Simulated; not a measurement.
# P4Re4Ni4, LDA with spin-orbit coupling: a self-consistent calculation at fixed positions

Program: an electronic-structure code (development build), plane waves with its own PAW datasets. The cell is a known structure type with other elements put in, then strained and with its atoms displaced. It was generated, and needn't be a real material.

## Input

Lengths are in Å, energies in eV and positions fractional. Keys for the starting density, mixing and convergence are left out.

```yaml
crystal:
  lattice:
    - [5.920826, 0.044255, -0.057126]
    - [0.028255, 3.901827, 0.024379]
    - [-0.065725, 0.043933, 6.740186]
  atoms:
    - { symbol: P, position: [0.758101, 0.256396, 0.383036] }
    - { symbol: P, position: [0.751715, 0.745719, 0.880632] }
    - { symbol: P, position: [0.259682, 0.240783, 0.117349] }
    - { symbol: P, position: [0.245676, 0.750302, 0.613212] }
    - { symbol: Re, position: [0.028816, 0.258379, 0.823654] }
    - { symbol: Re, position: [0.471141, 0.740295, 0.325762] }
    - { symbol: Re, position: [0.524313, 0.253714, 0.67158] }
    - { symbol: Re, position: [0.981115, 0.753065, 0.162802] }
    - { symbol: Ni, position: [0.140261, 0.251654, 0.433119] }
    - { symbol: Ni, position: [0.360329, 0.74559, 0.926322] }
    - { symbol: Ni, position: [0.642718, 0.246195, 0.069967] }
    - { symbol: Ni, position: [0.86288, 0.76062, 0.568063] }
kpoints:
  mp_grid: { grid: [3, 5, 3], shift: [0.5, 0.0, 0.0] }
magnetization:
  noncollinear: true
  spin_orbit: true
scf:
  occupations: { method: fermi_dirac }
hamiltonian:
  pseudopotentials: { kind: paw_fr }
  xc: lda
total_charge: 1
basis:
  ecutwfc: 420
```

## Result

- Free energy: -68553.4498 eV per cell, -5712.7875 eV per atom (its zero depends on the PAW datasets)
- Energy extrapolated to zero smearing: -68553.3102 eV per cell
- Valence electrons: 151
- k-points at the start of the run: 23
- Spin: spinor wavefunctions, with every site's spin moment under 0.01 μB

Electrons near each atom are the smooth valence density's integral over a sphere (radii in Å: P 1.39, Re 1.40, Ni 1.38). The spheres may overlap, only waves up to 11 Å⁻¹ are summed, and the values aren't ionic charges.

| Atom | Electrons |
|---|---|
| P 1 | 5.09 |
| P 2 | 5.15 |
| P 3 | 5.12 |
| P 4 | 5.18 |
| Re 5 | 13.57 |
| Re 6 | 13.55 |
| Re 7 | 13.55 |
| Re 8 | 13.57 |
| Ni 9 | 18.15 |
| Ni 10 | 18.10 |
| Ni 11 | 18.09 |
| Ni 12 | 18.14 |

Long-wave Fourier components of the smooth valence density, as its integral over the cell times exp(-iG·r), in electrons:

| h k l | d, Å | Re | Im |
|---|---|---|---|
| 0 0 1 | 6.739 | -0.03 | 0.88 |
| 1 0 0 | 5.920 | 0.57 | -1.15 |
| 1 0 -1 | 4.491 | -15.7 | 0.09 |
| 1 0 1 | 4.405 | -15.2 | 0.81 |
| 0 1 0 | 3.901 | -0.45 | -0.03 |
| 0 1 1 | 3.396 | 1.80 | 0.51 |
| 0 0 2 | 3.369 | 17.6 | -0.72 |
| 0 1 -1 | 3.357 | -2.54 | 0.92 |
| 1 1 0 | 3.280 | 1.62 | 1.55 |
| 1 -1 0 | 3.235 | 0.40 | 1.07 |
| 2 0 0 | 2.960 | 14.0 | 0.00 |
| 1 0 -2 | 2.953 | -28.1 | 1.83 |
| 1 1 1 | 2.949 | 29.2 | -0.78 |
| 1 1 -1 | 2.949 | 29.5 | 1.01 |

This state isn't known to be the ground state.
